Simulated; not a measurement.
# Sc2P2O8, a composed functional: a self-consistent calculation at fixed positions

Program: an electronic-structure code (development build), plane waves with its own PAW datasets. The cell is strained, with displaced atoms. It was generated, and needn't be a real material.

## Input

Lengths are in Å, energies in eV and positions fractional. Keys for the starting density, mixing and convergence are left out.

```yaml
crystal:
  lattice:
    - [-3.356442, 3.13241, 2.868493]
    - [3.31027, -3.235568, 2.933165]
    - [3.418567, 3.297693, -2.985564]
  atoms:
    - { symbol: Sc, position: [0.87442, 0.114473, 0.765139] }
    - { symbol: Sc, position: [0.130982, 0.866038, 0.278146] }
    - { symbol: P, position: [0.647479, 0.396068, 0.274812] }
    - { symbol: P, position: [0.39265, 0.660521, 0.787103] }
    - { symbol: O, position: [0.289739, 0.196761, 0.092412] }
    - { symbol: O, position: [0.218937, 0.667413, 0.972028] }
    - { symbol: O, position: [0.603021, 0.193488, 0.418619] }
    - { symbol: O, position: [0.204412, 0.274389, 0.595363] }
    - { symbol: O, position: [0.686779, 0.749627, 0.917617] }
    - { symbol: O, position: [0.743754, 0.700876, 0.479378] }
    - { symbol: O, position: [0.379308, 0.787585, 0.576848] }
    - { symbol: O, position: [0.832225, 0.422609, 0.090671] }
kpoints:
  mp_grid: { grid: [4, 4, 4], shift: [0.5, 0.5, 0.0] }
magnetization:
  spin_polarized: false
scf:
  occupations: { method: fermi_dirac, width: 0.119 }
  lower_state_search: "off"
hamiltonian:
  pseudopotentials: { kind: paw }
  xc: { exchange: r2scan, correlation: pbesol }
basis:
  ecutwfc: 500
```

## Result

- Free energy: -10383.1751 eV per cell, -865.2646 eV per atom (its zero depends on the PAW datasets)
- Energy extrapolated to zero smearing: -10383.1751 eV per cell
- Valence electrons: 80
- k-points at the start of the run: 32
- Spin: not polarised

Electrons near each atom are the smooth valence density's integral over a sphere (radii in Å: Sc 1.40, P 1.39, O 0.95). The spheres may overlap, only waves up to 11 Å⁻¹ are summed, and the values aren't ionic charges.

| Atom | Electrons |
|---|---|
| Sc 1 | 9.67 |
| Sc 2 | 10.02 |
| P 3 | 9.76 |
| P 4 | 10.29 |
| O 5 | 6.03 |
| O 6 | 5.90 |
| O 7 | 6.03 |
| O 8 | 5.83 |
| O 9 | 6.27 |
| O 10 | 6.02 |
| O 11 | 6.05 |
| O 12 | 5.91 |

Long-wave Fourier components of the smooth valence density, as the integral over the cell of the density times exp(-iG·r), in electrons:

| h k l | d, Å | Re | Im |
|---|---|---|---|
| 0 0 1 | 4.690 | -0.73 | 0.02 |
| 1 -1 0 | 4.604 | 0.37 | -1.19 |
| 1 0 -1 | 4.426 | 8.40 | -0.59 |
| 0 1 -1 | 4.384 | -4.35 | -0.64 |
| 0 1 0 | 4.359 | 2.72 | 3.67 |
| 1 0 0 | 4.230 | 0.68 | -0.94 |
| 1 -1 -1 | 3.364 | 23.2 | -3.52 |
| 1 -1 1 | 3.213 | -25.5 | 4.87 |
| 1 1 -1 | 2.899 | -1.48 | -0.58 |
| 1 0 -2 | 2.700 | 2.15 | 2.16 |
| 0 1 -2 | 2.650 | 0.04 | 1.64 |
| 1 -2 0 | 2.638 | 3.52 | 3.10 |
| 0 1 1 | 2.634 | -5.25 | 2.09 |
| 2 -1 -1 | 2.631 | -4.27 | -2.44 |

This state isn't known to be the ground state.
